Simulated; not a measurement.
# RbZn4As3, PBE: a self-consistent calculation at fixed positions

Program: an electronic-structure code (development build), plane waves with its own PAW datasets. The cell is strained, with displaced atoms. It was generated, and needn't be a real material.

## Input

Lengths are in Å, energies in eV and positions fractional. Keys for the starting density, mixing and convergence are left out.

```yaml
crystal:
  lattice:
    - [4.203749, 0.000189, -0.000456]
    - [0.000189, 4.203584, -0.000214]
    - [-0.001132, -0.00053, 10.437473]
  atoms:
    - { symbol: Rb, position: [0.987286, 0.023949, 0.517061] }
    - { symbol: Zn, position: [0.027705, 0.501171, 0.162796] }
    - { symbol: Zn, position: [0.498226, 0.999205, 0.160655] }
    - { symbol: Zn, position: [0.985734, 0.495905, 0.85629] }
    - { symbol: Zn, position: [0.501252, 0.958726, 0.836951] }
    - { symbol: As, position: [0.443554, 0.522796, 0.265802] }
    - { symbol: As, position: [0.505586, 0.488823, 0.725806] }
    - { symbol: As, position: [0.949914, 0.962001, 0.013121] }
kpoints:
  mp_grid: { grid: [4, 4, 2], shift: [0.5, 0.5, 0.0] }
magnetization:
  spin_polarized: false
scf:
  occupations: { method: fermi_dirac }
  lower_state_search: "off"
hamiltonian:
  pseudopotentials: { kind: paw }
  xc: pbe
basis:
  ecutwfc: 420
```

## Result

- Free energy: -31112.9481 eV per cell, -3889.1185 eV per atom (its zero depends on the PAW datasets)
- Energy extrapolated to zero smearing: -31112.9476 eV per cell
- Valence electrons: 102
- k-points at the start of the run: 16
- Spin: not polarised

Electrons near each atom are the smooth valence density's integral over a sphere (radii in Å: Rb 1.40, Zn 1.40, As 1.40). The spheres may overlap, only waves up to 11 Å⁻¹ are summed, and the values aren't ionic charges.

| Atom | Electrons |
|---|---|
| Rb 1 | 7.47 |
| Zn 2 | 11.65 |
| Zn 3 | 11.47 |
| Zn 4 | 11.31 |
| Zn 5 | 11.36 |
| As 6 | 14.52 |
| As 7 | 14.28 |
| As 8 | 14.23 |

Long-wave Fourier components of the smooth valence density, as its integral over the cell times exp(-iG·r), in electrons:

| h k l | d, Å | Re | Im |
|---|---|---|---|
| 0 0 1 | 10.438 | 27.9 | -1.11 |
| 0 0 2 | 5.219 | -22.4 | -4.12 |
| 1 0 0 | 4.204 | -6.51 | -0.47 |
| 0 1 0 | 4.204 | -7.06 | 5.24 |
| 1 0 -1 | 3.900 | 15.8 | 4.76 |
| 0 1 -1 | 3.899 | 6.93 | 4.61 |
| 0 1 1 | 3.899 | 8.94 | 4.82 |
| 1 0 1 | 3.899 | 2.84 | 1.62 |
| 0 0 3 | 3.479 | -21.1 | 2.22 |
| 1 0 -2 | 3.274 | 37.1 | 7.90 |
| 0 1 -2 | 3.274 | 35.4 | 2.69 |
| 0 1 2 | 3.273 | 31.6 | -2.72 |
| 1 0 2 | 3.273 | 35.5 | 6.97 |
| 1 1 0 | 2.973 | -0.47 | 5.82 |

This state isn't known to be the ground state.
